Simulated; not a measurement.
# Al2B2O6ClBr2, RPBE: a self-consistent calculation at fixed positions

Program: an electronic-structure code (development build), plane waves with its own PAW datasets. The cell is a stack of two films. It was generated, and needn't be a real material.

## Input

Lengths are in Å, energies in eV and positions fractional. Keys for the starting density, mixing and convergence are left out.

```yaml
crystal:
  lattice:
    - [4.287639, -0.081881, -0.053597]
    - [-2.072904, -3.698363, 0.093905]
    - [-0.148831, -0.215172, 11.714933]
  atoms:
    - { symbol: Al, position: [0.777027, 0.084904, 0.165731] }
    - { symbol: Al, position: [0.450201, 0.405991, 0.379326] }
    - { symbol: B, position: [0.448769, 0.41186, 0.053503] }
    - { symbol: B, position: [0.112734, 0.727882, 0.275119] }
    - { symbol: O, position: [0.455204, 0.111131, 0.052457] }
    - { symbol: O, position: [0.137002, 0.410732, 0.057572] }
    - { symbol: O, position: [0.756744, 0.717453, 0.050543] }
    - { symbol: O, position: [0.122174, 0.059341, 0.272985] }
    - { symbol: O, position: [0.431462, 0.756124, 0.271288] }
    - { symbol: O, position: [0.806911, 0.427761, 0.273833] }
    - { symbol: Cl, position: [0.409776, 0.129316, 0.526554] }
    - { symbol: Br, position: [0.082144, 0.474553, 0.649646] }
    - { symbol: Br, position: [0.746876, 0.804159, 0.897664] }
kpoints:
  mp_grid: { grid: [5, 5, 2], shift: [0.5, 0.5, 0.5] }
magnetization:
  spin_polarized: false
scf:
  occupations: { method: fermi_dirac }
  lower_state_search: "off"
hamiltonian:
  pseudopotentials: { kind: paw }
  xc: rpbe
basis:
  ecutwfc: 420
```

## Result

- Free energy: -11475.7025 eV per cell, -882.7463 eV per atom (its zero depends on the PAW datasets)
- Energy extrapolated to zero smearing: -11475.5933 eV per cell
- Valence electrons: 69
- k-points at the start of the run: 25
- Spin: not polarised

Electrons near each atom are the smooth valence density's integral over a sphere (radii in Å: Al 1.40, B 1.15, O 0.95, Cl 1.28, Br 1.40). The spheres may overlap, only waves up to 11 Å⁻¹ are summed, and the values aren't ionic charges.

| Atom | Electrons |
|---|---|
| Al 1 | 3.24 |
| Al 2 | 2.90 |
| B 3 | 6.17 |
| B 4 | 5.84 |
| O 5 | 5.95 |
| O 6 | 5.89 |
| O 7 | 5.95 |
| O 8 | 5.97 |
| O 9 | 6.04 |
| O 10 | 6.02 |
| Cl 11 | 6.32 |
| Br 12 | 5.97 |
| Br 13 | 6.22 |

Long-wave Fourier components of the smooth valence density, as its integral over the cell times exp(-iG·r), in electrons:

| h k l | d, Å | Re | Im |
|---|---|---|---|
| 0 0 1 | 11.706 | 10.7 | -20.6 |
| 0 0 2 | 5.853 | 1.22 | -8.32 |
| 0 0 3 | 3.902 | 14.2 | 7.76 |
| 1 0 0 | 3.780 | -1.91 | -2.88 |
| 0 1 0 | 3.735 | -2.13 | -0.91 |
| 1 -1 0 | 3.656 | 0.25 | -2.84 |
| 1 0 -1 | 3.602 | 1.27 | 4.93 |
| 0 1 1 | 3.597 | -1.59 | 3.01 |
| 1 0 1 | 3.593 | -2.86 | 7.62 |
| 1 -1 -1 | 3.531 | 10.6 | 3.10 |
| 0 1 -1 | 3.521 | -1.49 | 5.35 |
| 1 -1 1 | 3.450 | 3.72 | 4.54 |
| 0 1 2 | 3.203 | -4.23 | -0.81 |
| 1 0 -2 | 3.182 | -2.92 | 0.69 |

This state isn't known to be the ground state.
